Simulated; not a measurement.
# CuZr2Sb3, a composed functional: a self-consistent calculation at fixed positions

Program: an electronic-structure code (development build), plane waves with its own PAW datasets. The cell is strained, with displaced atoms. It was generated, and needn't be a real material.

## Input

Lengths are in Å, energies in eV and positions fractional. Keys for the starting density, mixing and convergence are left out.

```yaml
crystal:
  lattice:
    - [3.919856, 0.00334, 0.006695]
    - [0.00334, 3.951218, -0.008556]
    - [0.014776, -0.018885, 8.718074]
  atoms:
    - { symbol: Cu, position: [0.075131, 0.995289, 0.006872] }
    - { symbol: Zr, position: [0.949672, 0.47906, 0.732295] }
    - { symbol: Zr, position: [0.509402, 0.036644, 0.243439] }
    - { symbol: Sb, position: [0.504878, 0.485777, 0.001487] }
    - { symbol: Sb, position: [0.032829, 0.602042, 0.399878] }
    - { symbol: Sb, position: [0.55759, 0.998954, 0.634488] }
kpoints:
  mp_grid: { grid: [5, 5, 2], shift: [0.0, 0.0, 0.5] }
magnetization:
  spin_polarized: false
scf:
  occupations: { method: methfessel_paxton, width: 0.207 }
  lower_state_search: "off"
hamiltonian:
  pseudopotentials: { kind: paw }
  xc:
    exchange: { pbe: { weight: 1.0, kappa: 0.913, mu: 0.1057 } }
    correlation: { pbe: { weight: 1.0, beta: 0.0444 } }
basis:
  ecutwfc: 420
```

## Result

- Free energy: -33996.8689 eV per cell, -5666.1448 eV per atom (its zero depends on the PAW datasets)
- Energy extrapolated to zero smearing: -33996.8668 eV per cell
- Valence electrons: 88
- k-points at the start of the run: 25
- Spin: not polarised

Electrons near each atom are the smooth valence density's integral over a sphere (radii in Å: Cu 1.40, Zr 1.40, Sb 1.40). The spheres may overlap, only waves up to 11 Å⁻¹ are summed, and the values aren't ionic charges.

| Atom | Electrons |
|---|---|
| Cu 1 | 18.57 |
| Zr 2 | 10.17 |
| Zr 3 | 10.01 |
| Sb 4 | 13.32 |
| Sb 5 | 13.19 |
| Sb 6 | 13.32 |

Long-wave Fourier components of the smooth valence density, as its integral over the cell times exp(-iG·r), in electrons:

| h k l | d, Å | Re | Im |
|---|---|---|---|
| 0 0 1 | 8.718 | 11.0 | 1.23 |
| 0 0 2 | 4.359 | 13.6 | -4.68 |
| 0 1 0 | 3.951 | 7.31 | 3.28 |
| 1 0 0 | 3.920 | 3.69 | -2.52 |
| 0 1 -1 | 3.605 | 3.57 | -3.33 |
| 0 1 1 | 3.593 | 9.30 | -7.44 |
| 1 0 1 | 3.580 | -5.14 | -7.49 |
| 1 0 -1 | 3.571 | 7.02 | -7.97 |
| 0 1 -2 | 2.934 | 7.72 | 18.8 |
| 0 1 2 | 2.921 | -2.74 | -12.3 |
| 1 0 2 | 2.920 | 12.6 | 5.18 |
| 1 0 -2 | 2.910 | 3.41 | -23.7 |
| 0 0 3 | 2.906 | 33.8 | -5.15 |
| 1 1 0 | 2.785 | -2.23 | 2.72 |

This state isn't known to be the ground state.
